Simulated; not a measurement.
# Au6Cd10, r2SCAN: a self-consistent calculation at fixed positions

Program: an electronic-structure code (development build), plane waves with its own PAW datasets. The cell matches entry 1510486 of the Crystallography Open Database, at 1.034 times its volume per atom.

## Input

Lengths are in Å, energies in eV and positions fractional. Keys for the starting density, mixing and convergence are left out.

```yaml
crystal:
  lattice:
    - [-5.42490507, 5.42490507, 2.70638441]
    - [5.42490507, -5.42490507, 2.70638441]
    - [5.42490507, 5.42490507, -2.70638441]
  atoms:
    - { symbol: Au, position: [0.667, 0.167, 0.834] }
    - { symbol: Au, position: [0.167, 0.333, 0.5] }
    - { symbol: Au, position: [0.333, 0.833, 0.166] }
    - { symbol: Au, position: [0.833, 0.667, 0.5] }
    - { symbol: Au, position: [0.25, 0.25, 0.0] }
    - { symbol: Au, position: [0.75, 0.75, 0.0] }
    - { symbol: Cd, position: [0.2249, 0.0783, 0.3032] }
    - { symbol: Cd, position: [0.0783, 0.7751, 0.8534] }
    - { symbol: Cd, position: [0.7751, 0.9217, 0.6968] }
    - { symbol: Cd, position: [0.9217, 0.2249, 0.1466] }
    - { symbol: Cd, position: [0.2751, 0.5783, 0.8534] }
    - { symbol: Cd, position: [0.4217, 0.2751, 0.6968] }
    - { symbol: Cd, position: [0.7249, 0.4217, 0.1466] }
    - { symbol: Cd, position: [0.5783, 0.7249, 0.3032] }
    - { symbol: Cd, position: [0.75, 0.25, 0.5] }
    - { symbol: Cd, position: [0.25, 0.75, 0.5] }
kpoints:
  mp_grid: { grid: [4, 4, 3], shift: [0.0, 0.0, 0.5] }
magnetization:
  spin_polarized: false
scf:
  occupations: { method: fermi_dirac }
  lower_state_search: "off"
hamiltonian:
  pseudopotentials: { kind: paw }
  xc: r2scan
basis:
  ecutwfc: 500
```

## Result

- Free energy: -161666.2706 eV per cell, -10104.1419 eV per atom (its zero depends on the PAW datasets)
- Energy extrapolated to zero smearing: -161666.2216 eV per cell
- Valence electrons: 314
- k-points at the start of the run: 17
- Spin: not polarised

Electrons near each atom are the smooth valence density's integral over a sphere (radii in Å: Au 1.40, Cd 1.40). The spheres may overlap, only waves up to 11 Å⁻¹ are summed, and the values aren't ionic charges.

| Atom | Electrons |
|---|---|
| Au 1 | 17.87 |
| Au 2 | 17.87 |
| Au 3 | 17.87 |
| Au 4 | 17.87 |
| Au 5 | 17.97 |
| Au 6 | 17.97 |
| Cd 7 | 18.72 |
| Cd 8 | 18.72 |
| Cd 9 | 18.72 |
| Cd 10 | 18.72 |
| Cd 11 | 18.72 |
| Cd 12 | 18.72 |
| Cd 13 | 18.72 |
| Cd 14 | 18.72 |
| Cd 15 | 18.82 |
| Cd 16 | 18.82 |

Long-wave Fourier components of the smooth valence density, as its integral over the cell times exp(-iG·r), in electrons:

| h k l | d, Å | Re | Im |
|---|---|---|---|
| 0 0 1 | 7.672 | 1.04 | 0.00 |
| 1 -1 0 | 7.672 | 1.04 | 0.00 |
| 1 -1 1 | 5.425 | 6.92 | 0.00 |
| 1 -1 -1 | 5.425 | 6.92 | 0.00 |
| 0 0 2 | 3.836 | 8.14 | 0.00 |
| 2 -2 0 | 3.836 | 8.16 | 0.00 |
| 0 1 -2 | 3.613 | 0.02 | 0.00 |
| 1 0 -2 | 3.613 | -0.02 | 0.00 |
| 1 -1 2 | 3.431 | 0.32 | 0.00 |
| 1 -1 -2 | 3.431 | 0.32 | 0.00 |
| 2 -2 1 | 3.431 | 0.34 | 0.00 |
| 2 -2 -1 | 3.431 | 0.34 | 0.00 |
| 2 -2 2 | 2.712 | 46.3 | 0.00 |
| 2 -2 -2 | 2.712 | 46.3 | 0.00 |

This state isn't known to be the ground state.
